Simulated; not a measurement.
# Na2Sc2Se4S, B3LYP5: a self-consistent calculation at fixed positions

Program: an electronic-structure code (development build), plane waves with its own PAW datasets. The cell is a crystal's, with a point defect. It was generated, and needn't be a real material.

## Input

Lengths are in Å, energies in eV and positions fractional. Keys for the starting density, mixing and convergence are left out.

```yaml
crystal:
  lattice:
    - [5.95781, 3.323194, -0.062499]
    - [-2.152876, 3.612342, -0.070787]
    - [0.090768, -2.499783, 7.308799]
  atoms:
    - { symbol: Na, position: [0.996672, 0.005092, 0.003635] }
    - { symbol: Na, position: [0.487522, 0.487183, 0.992808] }
    - { symbol: Sc, position: [0.250358, 0.734031, 0.485826] }
    - { symbol: Sc, position: [0.749949, 0.249656, 0.513333] }
    - { symbol: Se, position: [0.110753, 0.356238, 0.725688] }
    - { symbol: Se, position: [0.630393, 0.841711, 0.72197] }
    - { symbol: Se, position: [0.387101, 0.140387, 0.276138] }
    - { symbol: Se, position: [0.884919, 0.641498, 0.28217] }
    - { symbol: S, position: [0.68086, 0.058013, 0.077391] }
kpoints:
  mp_grid: { grid: [2, 3, 2], shift: [0, 0, 0] }
magnetization:
  spin_polarized: false
scf:
  occupations: { method: fermi_dirac }
hamiltonian:
  pseudopotentials: { kind: paw }
  xc: b3lyp5
total_charge: 1
basis:
  ecutwfc: 420
```

## Result

The hybrid ran on the mesh above. Its free energy and density were then corrected to a 3×5×3 mesh, by adding the change that a BLYP run showed between the two meshes.

- Free energy: -30080.1027 eV per cell, -3342.2336 eV per atom (its zero depends on the PAW datasets)
- Valence electrons: 109
- k-points at the start of the run: 8
- Spin: not polarised

Electrons near each atom are the smooth valence density's integral over a sphere (radii in Å: Na 1.40, Sc 1.40, Se 1.40, S 1.32). The spheres may overlap, only waves up to 11 Å⁻¹ are summed, and the values aren't ionic charges.

| Atom | Electrons |
|---|---|
| Na 1 | 8.39 |
| Na 2 | 8.42 |
| Sc 3 | 9.18 |
| Sc 4 | 9.24 |
| Se 5 | 14.99 |
| Se 6 | 15.00 |
| Se 7 | 14.99 |
| Se 8 | 14.97 |
| S 9 | 5.23 |

Long-wave Fourier components of the smooth valence density, as its integral over the cell times exp(-iG·r), in electrons:

| h k l | d, Å | Re | Im |
|---|---|---|---|
| 0 0 1 | 7.259 | -8.19 | -2.09 |
| 1 0 0 | 6.717 | -0.94 | 5.55 |
| 1 0 -1 | 5.418 | -1.49 | 0.64 |
| 1 0 1 | 4.554 | -2.55 | 3.91 |
| 0 1 -1 | 4.074 | 4.07 | 0.49 |
| 0 1 0 | 3.999 | 1.79 | -1.52 |
| 0 0 2 | 3.630 | -15.5 | -1.68 |
| 1 -1 0 | 3.564 | 1.77 | 3.01 |
| 1 1 -1 | 3.507 | -1.84 | 2.96 |
| 1 -1 1 | 3.459 | -20.3 | 5.74 |
| 1 0 -2 | 3.452 | -6.57 | -0.17 |
| 2 0 0 | 3.359 | 2.95 | -0.94 |
| 1 1 0 | 3.322 | -18.8 | 4.25 |
| 2 0 -1 | 3.271 | -19.4 | -0.31 |

This state isn't known to be the ground state.
